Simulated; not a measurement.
# Os2Ga4, PBE with spin-orbit coupling: a self-consistent calculation at fixed positions

Program: an electronic-structure code (development build), plane waves with its own PAW datasets. The cell is strained, with displaced atoms. It was generated, and needn't be a real material.

## Input

Lengths are in Å, energies in eV and positions fractional. Keys for the starting density, mixing and convergence are left out.

```yaml
crystal:
  lattice:
    - [-0.001823, 4.781384, -0.003798]
    - [0.001487, -2.394196, 4.362876]
    - [4.10146, 2.389107, -0.001357]
  atoms:
    - { symbol: Os, position: [0.046172, 0.982476, 0.948076], spin: 2, spin_axis: [0.86409, 0.50333, -0.00029] }
    - { symbol: Os, position: [0.241836, 0.530769, 0.465782], spin: 2, spin_axis: [0.86409, 0.50333, -0.00029] }
    - { symbol: Ga, position: [0.731482, 0.052921, 0.675509] }
    - { symbol: Ga, position: [0.361244, 0.984443, 0.305681] }
    - { symbol: Ga, position: [0.623725, 0.490166, 0.823938] }
    - { symbol: Ga, position: [0.971427, 0.47914, 0.054352] }
kpoints:
  mp_grid: { grid: [5, 4, 5], shift: [0.0, 0.5, 0.5] }
magnetization:
  noncollinear: true
  spin_orbit: true
scf:
  occupations: { method: fermi_dirac, width: 0.1205 }
hamiltonian:
  pseudopotentials: { kind: paw_fr }
  xc: pbe
basis:
  ecutwfc: 420
```

## Result

- Free energy: -37958.6250 eV per cell, -6326.4375 eV per atom (its zero depends on the PAW datasets)
- Energy extrapolated to zero smearing: -37958.6087 eV per cell
- Valence electrons: 84
- k-points at the start of the run: 100
- Spin: spinor wavefunctions, with every site's spin moment under 0.01 μB

Electrons near each atom are the smooth valence density's integral over a sphere (radii in Å: Os 1.40, Ga 1.40). The spheres may overlap, only waves up to 11 Å⁻¹ are summed, and the values aren't ionic charges.

| Atom | Electrons |
|---|---|
| Os 1 | 15.03 |
| Os 2 | 15.13 |
| Ga 3 | 12.61 |
| Ga 4 | 12.63 |
| Ga 5 | 12.70 |
| Ga 6 | 12.66 |

Long-wave Fourier components of the smooth valence density, as its integral over the cell times exp(-iG·r), in electrons:

| h k l | d, Å | Re | Im |
|---|---|---|---|
| 0 1 0 | 4.361 | -0.39 | -0.81 |
| 0 0 1 | 4.102 | 5.85 | 6.64 |
| 1 -1 0 | 3.737 | -7.54 | 0.42 |
| 1 -1 1 | 3.734 | 5.69 | -3.91 |
| 1 0 0 | 3.732 | 6.24 | -2.98 |
| 1 0 1 | 3.731 | -4.98 | 9.31 |
| 0 1 1 | 2.988 | 1.51 | -2.20 |
| 0 1 -1 | 2.988 | -5.89 | 0.03 |
| 2 -1 1 | 2.391 | 0.11 | -7.25 |
| 1 -2 0 | 2.380 | 0.13 | -3.31 |
| 1 -2 1 | 2.379 | -2.99 | -0.65 |
| 1 1 0 | 2.376 | 3.27 | -0.85 |
| 1 1 1 | 2.376 | -5.56 | 1.89 |
| 1 -1 -1 | 2.292 | 9.74 | -24.2 |

This state isn't known to be the ground state.
